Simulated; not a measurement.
# Ta2B6Ag2, r2SCAN: a self-consistent calculation at fixed positions

Program: an electronic-structure code (development build), plane waves with its own PAW datasets. The cell is a known structure type with other elements put in, at an estimated volume. It was generated, and needn't be a real material.

## Input

Lengths are in Å, energies in eV and positions fractional. Keys for the starting density, mixing and convergence are left out.

```yaml
crystal:
  lattice:
    - [5.485786, 0.0, 0.0]
    - [-2.742893, 4.750835, 0.0]
    - [0.0, -3.16722, 4.536975]
  atoms:
    - { symbol: Ta, position: [0.0, 0.0, 0.0] }
    - { symbol: Ta, position: [0.5, 0.0, 0.5] }
    - { symbol: B, position: [0.8108, 0.5117, 0.753] }
    - { symbol: B, position: [0.2413, 0.0521, 0.753] }
    - { symbol: B, position: [0.7009, 0.9422, 0.753] }
    - { symbol: B, position: [0.7413, 0.9422, 0.253] }
    - { symbol: B, position: [0.2009, 0.5117, 0.253] }
    - { symbol: B, position: [0.3108, 0.0521, 0.253] }
    - { symbol: Ag, position: [0.2492, 0.4984, 0.7476] }
    - { symbol: Ag, position: [0.7492, 0.4984, 0.2476] }
kpoints:
  mp_grid: { grid: [4, 5, 4], shift: [0.5, 0.0, 0.0] }
magnetization:
  spin_polarized: false
scf:
  occupations: { method: fermi_dirac, width: 0.0813 }
  lower_state_search: "off"
hamiltonian:
  pseudopotentials: { kind: paw }
  xc: r2scan
basis:
  ecutwfc: 500
```

## Result

- Free energy: -36016.8640 eV per cell, -3601.6864 eV per atom (its zero depends on the PAW datasets)
- Energy extrapolated to zero smearing: -36016.8345 eV per cell
- Valence electrons: 82
- k-points at the start of the run: 40
- Spin: not polarised

Electrons near each atom are the smooth valence density's integral over a sphere (radii in Å: Ta 1.40, B 1.15, Ag 1.40). The spheres may overlap, only waves up to 11 Å⁻¹ are summed, and the values aren't ionic charges.

| Atom | Electrons |
|---|---|
| Ta 1 | 12.88 |
| Ta 2 | 12.89 |
| B 3 | 3.03 |
| B 4 | 3.03 |
| B 5 | 3.03 |
| B 6 | 3.03 |
| B 7 | 3.03 |
| B 8 | 3.03 |
| Ag 9 | 18.02 |
| Ag 10 | 18.02 |

Long-wave Fourier components of the smooth valence density, as its integral over the cell times exp(-iG·r), in electrons:

| h k l | d, Å | Re | Im |
|---|---|---|---|
| 0 1 0 | 3.896 | -8.79 | 0.13 |
| 1 0 -1 | 3.896 | -8.78 | -0.13 |
| 1 -1 1 | 3.896 | -8.78 | 0.13 |
| 0 1 -2 | 2.766 | 33.8 | -0.88 |
| 1 0 1 | 2.766 | 33.9 | 0.88 |
| 1 -1 -1 | 2.766 | 33.9 | -0.88 |
| 1 1 -1 | 2.743 | 33.1 | 0.00 |
| 1 -2 1 | 2.743 | 33.1 | 0.00 |
| 2 -1 0 | 2.743 | 33.1 | 0.00 |
| 1 1 -2 | 2.347 | 2.05 | 0.06 |
| 1 -2 2 | 2.347 | -2.05 | 0.06 |
| 1 1 0 | 2.347 | -2.04 | 0.06 |
| 1 -2 0 | 2.347 | 2.04 | 0.05 |
| 2 -1 1 | 2.347 | 2.04 | -0.06 |

This state isn't known to be the ground state.
